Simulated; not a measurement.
# Ba5Pb2Sb4O2, r2SCAN: a self-consistent calculation at fixed positions

Program: an electronic-structure code (development build), plane waves with its own PAW datasets. The cell is a known structure type with other elements put in, at an estimated volume. It was generated, and needn't be a real material.

## Input

Lengths are in Å, energies in eV and positions fractional. Keys for the starting density, mixing and convergence are left out.

```yaml
crystal:
  lattice:
    - [0.0, 5.010591, 0.0]
    - [8.768203, -2.505295, 0.0]
    - [-0.350931, 2.505295, -9.167187]
  atoms:
    - { symbol: Ba, position: [0.02659, 0.3501, 0.29692] }
    - { symbol: Ba, position: [0.97341, 0.6499, 0.70308] }
    - { symbol: Ba, position: [0.2997, 0.94944, 0.35004] }
    - { symbol: Ba, position: [0.7003, 0.05056, 0.64996] }
    - { symbol: Ba, position: [0.0, 0.0, 0.0] }
    - { symbol: Pb, position: [0.26114, 0.39981, 0.87753] }
    - { symbol: Pb, position: [0.73886, 0.60019, 0.12247] }
    - { symbol: Sb, position: [0.36548, 0.72058, 0.98962] }
    - { symbol: Sb, position: [0.63452, 0.27942, 0.01038] }
    - { symbol: Sb, position: [0.39272, 0.35212, 0.56668] }
    - { symbol: Sb, position: [0.60728, 0.64788, 0.43332] }
    - { symbol: O, position: [0.1297, 0.9462, 0.6868] }
    - { symbol: O, position: [0.8703, 0.0538, 0.3132] }
kpoints:
  mp_grid: { grid: [4, 2, 2], shift: [0.5, 0.5, 0.0] }
magnetization:
  spin_polarized: false
scf:
  occupations: { method: fermi_dirac }
  lower_state_search: "off"
hamiltonian:
  pseudopotentials: { kind: paw }
  xc: r2scan
basis:
  ecutwfc: 500
```

## Result

- Free energy: -80809.9759 eV per cell, -6216.1520 eV per atom (its zero depends on the PAW datasets)
- Energy extrapolated to zero smearing: -80809.9220 eV per cell
- Valence electrons: 150
- k-points at the start of the run: 8
- Spin: not polarised

Electrons near each atom are the smooth valence density's integral over a sphere (radii in Å: Ba 1.40, Pb 1.40, Sb 1.40, O 0.95). The spheres may overlap, only waves up to 11 Å⁻¹ are summed, and the values aren't ionic charges.

| Atom | Electrons |
|---|---|
| Ba 1 | 7.38 |
| Ba 2 | 7.38 |
| Ba 3 | 7.35 |
| Ba 4 | 7.35 |
| Ba 5 | 7.37 |
| Pb 6 | 12.15 |
| Pb 7 | 12.15 |
| Sb 8 | 13.23 |
| Sb 9 | 13.23 |
| Sb 10 | 13.19 |
| Sb 11 | 13.19 |
| O 12 | 5.58 |
| O 13 | 5.58 |

Long-wave Fourier components of the smooth valence density, as its integral over the cell times exp(-iG·r), in electrons:

| h k l | d, Å | Re | Im |
|---|---|---|---|
| 0 0 1 | 9.167 | 9.73 | 0.00 |
| 0 1 0 | 8.762 | -16.7 | 0.00 |
| 0 1 -1 | 6.459 | -12.0 | 0.00 |
| 0 1 1 | 6.216 | -1.55 | 0.00 |
| 1 0 0 | 4.671 | -13.7 | 0.00 |
| 1 -1 1 | 4.671 | -13.7 | 0.00 |
| 1 0 1 | 4.647 | 19.8 | 0.00 |
| 1 -1 0 | 4.647 | 19.8 | 0.00 |
| 0 0 2 | 4.584 | 24.3 | 0.00 |
| 0 2 0 | 4.381 | -2.06 | 0.00 |
| 0 1 -2 | 4.127 | -12.7 | 0.00 |
| 0 2 -1 | 4.013 | 0.02 | 0.00 |
| 0 1 2 | 3.999 | -13.6 | 0.00 |
| 0 2 1 | 3.895 | -25.0 | 0.00 |

This state isn't known to be the ground state.
